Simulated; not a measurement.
# Ga2Na2As4K3Ta, r2SCAN: a self-consistent calculation at fixed positions

Program: an electronic-structure code (development build), plane waves with its own PAW datasets. The cell is a crystal's, with a point defect. It was generated, and needn't be a real material.

## Input

Lengths are in Å, energies in eV and positions fractional. Keys for the starting density, mixing and convergence are left out.

```yaml
crystal:
  lattice:
    - [-0.021263, -0.072654, 6.251855]
    - [6.501245, -0.010882, -0.021779]
    - [3.249287, 7.162136, -3.218654]
  atoms:
    - { symbol: Ga, position: [0.743923, 0.493725, 0.992579] }
    - { symbol: Ga, position: [0.242396, 0.506923, 0.988974] }
    - { symbol: Na, position: [0.240587, 0.987432, 0.986851] }
    - { symbol: Na, position: [0.75482, 0.999696, 0.99519] }
    - { symbol: As, position: [0.613871, 0.613681, 0.182063] }
    - { symbol: As, position: [0.39108, 0.39262, 0.797191] }
    - { symbol: As, position: [0.880652, 0.807408, 0.815075] }
    - { symbol: As, position: [0.1071, 0.21592, 0.193162] }
    - { symbol: K, position: [0.835825, 0.402117, 0.645673] }
    - { symbol: K, position: [0.175375, 0.579493, 0.346848] }
    - { symbol: Ta, position: [0.675562, 0.069884, 0.33777] }
    - { symbol: K, position: [0.302121, 0.928, 0.638275] }
kpoints:
  mp_grid: { grid: [3, 3, 3], shift: [0.0, 0.0, 0.0] }
magnetization:
  spin_polarized: false
scf:
  occupations: { method: gaussian, width: 0.2672 }
  lower_state_search: "off"
hamiltonian:
  pseudopotentials: { kind: paw }
  xc: r2scan
basis:
  ecutwfc: 500
```

## Result

- Free energy: -44587.6617 eV per cell, -3715.6385 eV per atom (its zero depends on the PAW datasets)
- Energy extrapolated to zero smearing: -44587.5079 eV per cell
- Valence electrons: 144
- k-points at the start of the run: 14
- Spin: not polarised

Electrons near each atom are the smooth valence density's integral over a sphere (radii in Å: Ga 1.40, Na 1.40, As 1.40, K 1.40, Ta 1.40). The spheres may overlap, only waves up to 11 Å⁻¹ are summed, and the values aren't ionic charges.

| Atom | Electrons |
|---|---|
| Ga 1 | 12.31 |
| Ga 2 | 12.19 |
| Na 3 | 8.43 |
| Na 4 | 8.47 |
| As 5 | 14.17 |
| As 6 | 14.22 |
| As 7 | 14.22 |
| As 8 | 14.16 |
| K 9 | 7.87 |
| K 10 | 7.88 |
| Ta 11 | 10.69 |
| K 12 | 7.88 |

Long-wave Fourier components of the smooth valence density, as its integral over the cell times exp(-iG·r), in electrons:

| h k l | d, Å | Re | Im |
|---|---|---|---|
| 0 0 1 | 7.130 | 40.5 | -1.14 |
| 0 1 0 | 5.923 | -16.3 | -1.44 |
| 0 1 1 | 5.908 | -21.2 | 1.02 |
| 1 0 -1 | 5.774 | -2.56 | 0.40 |
| 1 0 0 | 5.677 | 0.65 | 3.24 |
| 1 -1 -1 | 4.521 | 3.23 | -3.94 |
| 1 1 0 | 4.490 | -2.55 | 3.03 |
| 0 1 -1 | 3.843 | -4.17 | 4.07 |
| 1 -1 -2 | 3.843 | -20.0 | -2.70 |
| 1 1 -1 | 3.833 | 18.6 | -3.68 |
| 0 1 2 | 3.831 | -4.10 | 6.92 |
| 1 0 -2 | 3.826 | 3.16 | -0.64 |
| 1 -1 0 | 3.794 | 20.7 | 3.97 |
| 1 1 1 | 3.768 | -20.6 | 1.87 |

This state isn't known to be the ground state.
